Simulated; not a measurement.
# Zn2Br6Rb2, a composed functional: a self-consistent calculation at fixed positions

Program: an electronic-structure code (development build), plane waves with its own PAW datasets. The cell is a known structure type with other elements put in, then strained and with its atoms displaced. It was generated, and needn't be a real material.

## Input

Lengths are in Å, energies in eV and positions fractional. Keys for the starting density, mixing and convergence are left out.

```yaml
crystal:
  lattice:
    - [-0.019387, 7.692381, -0.017652]
    - [7.665652, -0.019387, 0.00448]
    - [3.819868, 3.84936, -5.594933]
  atoms:
    - { symbol: Zn, position: [0.986966, 0.999012, 0.003096] }
    - { symbol: Zn, position: [0.481025, 0.497673, 0.007528] }
    - { symbol: Br, position: [0.239075, 0.222193, 0.989592] }
    - { symbol: Br, position: [0.238545, 0.808015, 0.979222] }
    - { symbol: Br, position: [0.773604, 0.777386, 0.995665] }
    - { symbol: Br, position: [0.789226, 0.229496, 0.995486] }
    - { symbol: Br, position: [0.690301, 0.707769, 0.597767] }
    - { symbol: Br, position: [0.305665, 0.295984, 0.420534] }
    - { symbol: Rb, position: [0.736844, 0.251475, 0.50059] }
    - { symbol: Rb, position: [0.266552, 0.744311, 0.499731] }
kpoints:
  mp_grid: { grid: [3, 3, 3], shift: [0.0, 0.5, 0.0] }
magnetization:
  spin_polarized: false
scf:
  occupations: { method: fermi_dirac }
  lower_state_search: "off"
hamiltonian:
  pseudopotentials: { kind: paw }
  xc: { exchange: { rpw86: 0.35, rpbe: 0.65 }, correlation: lyp }
basis:
  ecutwfc: 420
```

## Result

- Free energy: -30041.5972 eV per cell, -3004.1597 eV per atom (its zero depends on the PAW datasets)
- Energy extrapolated to zero smearing: -30041.5972 eV per cell
- Valence electrons: 84
- k-points at the start of the run: 14
- Spin: not polarised

Electrons near each atom are the smooth valence density's integral over a sphere (radii in Å: Zn 1.40, Br 1.40, Rb 1.40). The spheres may overlap, only waves up to 11 Å⁻¹ are summed, and the values aren't ionic charges.

| Atom | Electrons |
|---|---|
| Zn 1 | 11.33 |
| Zn 2 | 11.17 |
| Br 3 | 6.12 |
| Br 4 | 6.13 |
| Br 5 | 6.13 |
| Br 6 | 6.15 |
| Br 7 | 6.12 |
| Br 8 | 6.11 |
| Rb 9 | 7.41 |
| Rb 10 | 7.41 |

Long-wave Fourier components of the smooth valence density, as its integral over the cell times exp(-iG·r), in electrons:

| h k l | d, Å | Re | Im |
|---|---|---|---|
| 1 0 1 | 6.350 | 3.00 | -0.03 |
| 0 1 0 | 6.325 | 1.35 | -0.39 |
| 1 0 0 | 6.323 | -2.30 | -0.66 |
| 0 1 1 | 6.318 | 1.67 | 0.45 |
| 0 0 1 | 5.588 | 20.0 | 1.24 |
| 1 -1 0 | 5.444 | 18.9 | 1.71 |
| 1 1 1 | 5.416 | 18.3 | -0.44 |
| 1 -1 1 | 3.907 | 22.9 | 0.26 |
| 1 1 2 | 3.894 | 22.5 | 0.89 |
| 1 -1 -1 | 3.891 | 23.1 | 1.19 |
| 1 1 0 | 3.885 | 22.8 | 0.75 |
| 2 0 1 | 3.846 | 21.2 | 3.66 |
| 0 2 1 | 3.833 | 22.3 | 0.17 |
| 1 0 2 | 3.359 | 6.91 | -0.14 |

This state isn't known to be the ground state.
